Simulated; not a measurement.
# ZnF6Sn, PBE: a self-consistent calculation at fixed positions

Program: an electronic-structure code (development build), plane waves with its own PAW datasets. The cell matches entry 1537433 of the Crystallography Open Database, at 1.011 times its volume per atom.

## Input

Lengths are in Å, energies in eV and positions fractional. Keys for the starting density, mixing and convergence are left out.

```yaml
crystal:
  lattice:
    - [5.235303, 0.0, 0.0]
    - [-2.617652, 4.533907, 0.0]
    - [-2.617652, 1.511302, 4.617355]
  atoms:
    - { symbol: Zn, position: [0.5, 0.5, 0.5] }
    - { symbol: F, position: [0.421, 0.981, 0.249] }
    - { symbol: F, position: [0.019, 0.191, 0.249] }
    - { symbol: F, position: [0.809, 0.579, 0.249] }
    - { symbol: F, position: [0.579, 0.019, 0.751] }
    - { symbol: F, position: [0.981, 0.809, 0.751] }
    - { symbol: F, position: [0.191, 0.421, 0.751] }
    - { symbol: Sn, position: [0.0, 0.0, 0.0] }
kpoints:
  mp_grid: { grid: [4, 4, 4], shift: [0.0, 0.0, 0.5] }
magnetization:
  spin_polarized: false
scf:
  occupations: { method: gaussian, width: 0.0648 }
  lower_state_search: "off"
hamiltonian:
  pseudopotentials: { kind: paw }
  xc: pbe
basis:
  ecutwfc: 420
```

## Result

- Free energy: -14194.1035 eV per cell, -1774.2629 eV per atom (its zero depends on the PAW datasets)
- Energy extrapolated to zero smearing: -14194.1035 eV per cell
- Valence electrons: 68
- k-points at the start of the run: 12
- Spin: not polarised

Electrons near each atom are the smooth valence density's integral over a sphere (radii in Å: Zn 1.40, F 0.96, Sn 1.40). The spheres may overlap, only waves up to 11 Å⁻¹ are summed, and the values aren't ionic charges.

| Atom | Electrons |
|---|---|
| Zn 1 | 10.46 |
| F 2 | 6.69 |
| F 3 | 6.69 |
| F 4 | 6.69 |
| F 5 | 6.69 |
| F 6 | 6.69 |
| F 7 | 6.69 |
| Sn 8 | 12.84 |

Long-wave Fourier components of the smooth valence density, as its integral over the cell times exp(-iG·r), in electrons:

| h k l | d, Å | Re | Im |
|---|---|---|---|
| 0 0 1 | 4.617 | 0.88 | 0.00 |
| 1 0 0 | 4.309 | 6.50 | 0.00 |
| 0 1 0 | 4.309 | 6.50 | 0.00 |
| 1 -1 -1 | 4.309 | 6.50 | 0.00 |
| 1 0 -1 | 3.793 | 14.4 | 0.00 |
| 0 1 1 | 3.793 | 14.4 | 0.00 |
| 1 -1 0 | 3.793 | 14.4 | 0.00 |
| 0 1 -1 | 2.752 | 18.9 | 0.00 |
| 1 0 1 | 2.752 | 18.9 | 0.00 |
| 1 -1 -2 | 2.752 | 18.9 | 0.00 |
| 1 1 0 | 2.618 | 1.49 | 0.00 |
| 1 -2 -1 | 2.618 | 1.49 | 0.00 |
| 2 -1 -1 | 2.618 | 1.49 | 0.00 |
| 0 1 2 | 2.364 | -5.36 | 0.00 |

This state isn't known to be the ground state.
